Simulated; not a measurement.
# Sb2V6, a composed functional +U: a self-consistent calculation at fixed positions

Program: an electronic-structure code (development build), plane waves with its own PAW datasets. The cell is a slab in vacuum. It was generated, and needn't be a real material.

## Input

Lengths are in Å, energies in eV and positions fractional. Keys for the starting density, mixing and convergence are left out.

```yaml
crystal:
  lattice:
    - [5.085437, 0.0, 0.0]
    - [0.011253, -5.115201, 0.0]
    - [0.0, 0.0, 20.78181817]
  atoms:
    - { symbol: Sb, position: [0.97725, 0.983541, 0.40901137], spin: 0.0 }
    - { symbol: Sb, position: [0.500466, 0.508328, 0.53084074], spin: 0.0 }
    - { symbol: V, position: [0.529131, 0.999303, 0.46652823], spin: 2.0 }
    - { symbol: V, position: [0.994891, 0.746759, 0.53034098], spin: -2.0 }
    - { symbol: V, position: [0.511098, 0.996866, 0.59098863], spin: 2.0 }
    - { symbol: V, position: [0.005042, 0.260297, 0.53019533], spin: -2.0 }
    - { symbol: V, position: [0.75897, 0.510362, 0.40922986], spin: 2.0 }
    - { symbol: V, position: [0.244554, 0.509171, 0.40954294], spin: -2.0 }
kpoints:
  mp_grid: { grid: [4, 4, 1], shift: [0.5, 0.5, 0.0] }
magnetization:
  spin_polarized: true
scf:
  occupations: { method: fermi_dirac }
hamiltonian:
  pseudopotentials: { kind: paw }
  xc: { exchange: r2scan, correlation: pbesol }
  hubbard:
    projectors: all-electron-ortho-atomic
    sites: [{ species: V, l: d, u_eff: 5.55 }]
efield:
  axis: 3
  dipole_correction: true
basis:
  ecutwfc: 500
```

## Result

- Free energy: -30520.3605 eV per cell, -3815.0451 eV per atom (its zero depends on the PAW datasets)
- Energy extrapolated to zero smearing: -30520.3346 eV per cell
- Valence electrons: 108
- k-points at the start of the run: 8
- Spin: collinear
- Total spin moment of the cell: about -0.8 μB

Electrons near each atom are the smooth valence density's integral over a sphere (radii in Å: Sb 1.40, V 1.40). The spheres may overlap, only waves up to 11 Å⁻¹ are summed, and the values aren't ionic charges. The spin moments are the program's own, from other spheres that don't overlap.

| Atom | Electrons | Spin moment, μB |
|---|---|---|
| Sb 1 | 13.46 | -0.05 |
| Sb 2 | 13.48 | -0.01 |
| V 3 | 12.12 | 2.91 |
| V 4 | 12.17 | -2.96 |
| V 5 | 11.93 | 3.07 |
| V 6 | 12.12 | -2.98 |
| V 7 | 12.14 | 2.83 |
| V 8 | 12.11 | -2.93 |

Long-wave Fourier components of the smooth valence density, as its integral over the cell times exp(-iG·r), in electrons:

| h k l | d, Å | Re | Im |
|---|---|---|---|
| 0 0 1 | 20.782 | -97.3 | -9.92 |
| 0 0 2 | 10.391 | 69.1 | 14.7 |
| 0 0 3 | 6.927 | -33.8 | -11.8 |
| 0 0 4 | 5.196 | 2.55 | 2.11 |
| 0 1 0 | 5.115 | -0.70 | 3.51 |
| 1 0 0 | 5.085 | 1.19 | 4.52 |
| 0 1 1 | 4.967 | 2.19 | 3.01 |
| 0 1 -1 | 4.967 | -0.16 | -9.06 |
| 1 0 1 | 4.940 | 0.07 | -12.8 |
| 1 0 -1 | 4.940 | -1.80 | 4.75 |
| 0 1 2 | 4.589 | -3.62 | -7.13 |
| 0 1 -2 | 4.589 | 0.18 | 10.7 |
| 1 0 2 | 4.568 | -1.52 | 16.1 |
| 1 0 -2 | 4.568 | 1.71 | -10.5 |

This state isn't known to be the ground state.
